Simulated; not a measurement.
# K4CoBr2, r2SCAN: a self-consistent calculation at fixed positions

Program: an electronic-structure code (development build), plane waves with its own PAW datasets. The cell is a known structure type with other elements put in, at an estimated volume. It was generated, and needn't be a real material.

## Input

Lengths are in Å, energies in eV and positions fractional. Keys for the starting density, mixing and convergence are left out.

```yaml
crystal:
  lattice:
    - [0.0, 5.25012, 0.0]
    - [5.25012, 0.0, 0.0]
    - [2.62506, 2.62506, -8.432336]
  atoms:
    - { symbol: K, position: [0.5, 0.0, 0.0] }
    - { symbol: K, position: [0.0, 0.5, 0.0] }
    - { symbol: K, position: [0.1553, 0.1553, 0.6894] }
    - { symbol: K, position: [0.8447, 0.8447, 0.3106] }
    - { symbol: Co, position: [0.0, 0.0, 0.0] }
    - { symbol: Br, position: [0.3539, 0.3539, 0.2922] }
    - { symbol: Br, position: [0.6461, 0.6461, 0.7078] }
kpoints:
  mp_grid: { grid: [4, 4, 2], shift: [0.5, 0.5, 0.0] }
magnetization:
  spin_polarized: false
scf:
  occupations: { method: fermi_dirac }
  lower_state_search: "off"
hamiltonian:
  pseudopotentials: { kind: paw }
  xc: r2scan
basis:
  ecutwfc: 500
```

## Result

- Free energy: -16888.8650 eV per cell, -2412.6950 eV per atom (its zero depends on the PAW datasets)
- Energy extrapolated to zero smearing: -16888.7724 eV per cell
- Valence electrons: 67
- k-points at the start of the run: 12
- Spin: not polarised

Electrons near each atom are the smooth valence density's integral over a sphere (radii in Å: K 1.40, Co 1.39, Br 1.40). The spheres may overlap, only waves up to 11 Å⁻¹ are summed, and the values aren't ionic charges.

| Atom | Electrons |
|---|---|
| K 1 | 8.00 |
| K 2 | 8.00 |
| K 3 | 7.90 |
| K 4 | 7.90 |
| Co 5 | 16.65 |
| Br 6 | 6.06 |
| Br 7 | 6.06 |

Long-wave Fourier components of the smooth valence density, as its integral over the cell times exp(-iG·r), in electrons:

| h k l | d, Å | Re | Im |
|---|---|---|---|
| 0 0 1 | 8.432 | 23.4 | 0.00 |
| 0 1 0 | 5.013 | 16.9 | 0.00 |
| 0 1 1 | 5.013 | 16.9 | 0.00 |
| 1 0 0 | 5.013 | 16.9 | 0.00 |
| 1 0 1 | 5.013 | 16.9 | 0.00 |
| 0 0 2 | 4.216 | 10.4 | 0.00 |
| 0 1 2 | 3.837 | 10.2 | 0.00 |
| 0 1 -1 | 3.837 | 10.2 | 0.00 |
| 1 0 2 | 3.837 | 10.2 | 0.00 |
| 1 0 -1 | 3.837 | 10.2 | 0.00 |
| 1 1 1 | 3.712 | 22.2 | 0.00 |
| 1 -1 0 | 3.712 | 22.2 | 0.00 |
| 1 1 0 | 3.398 | -3.66 | 0.00 |
| 1 1 2 | 3.398 | -3.66 | 0.00 |

This state isn't known to be the ground state.
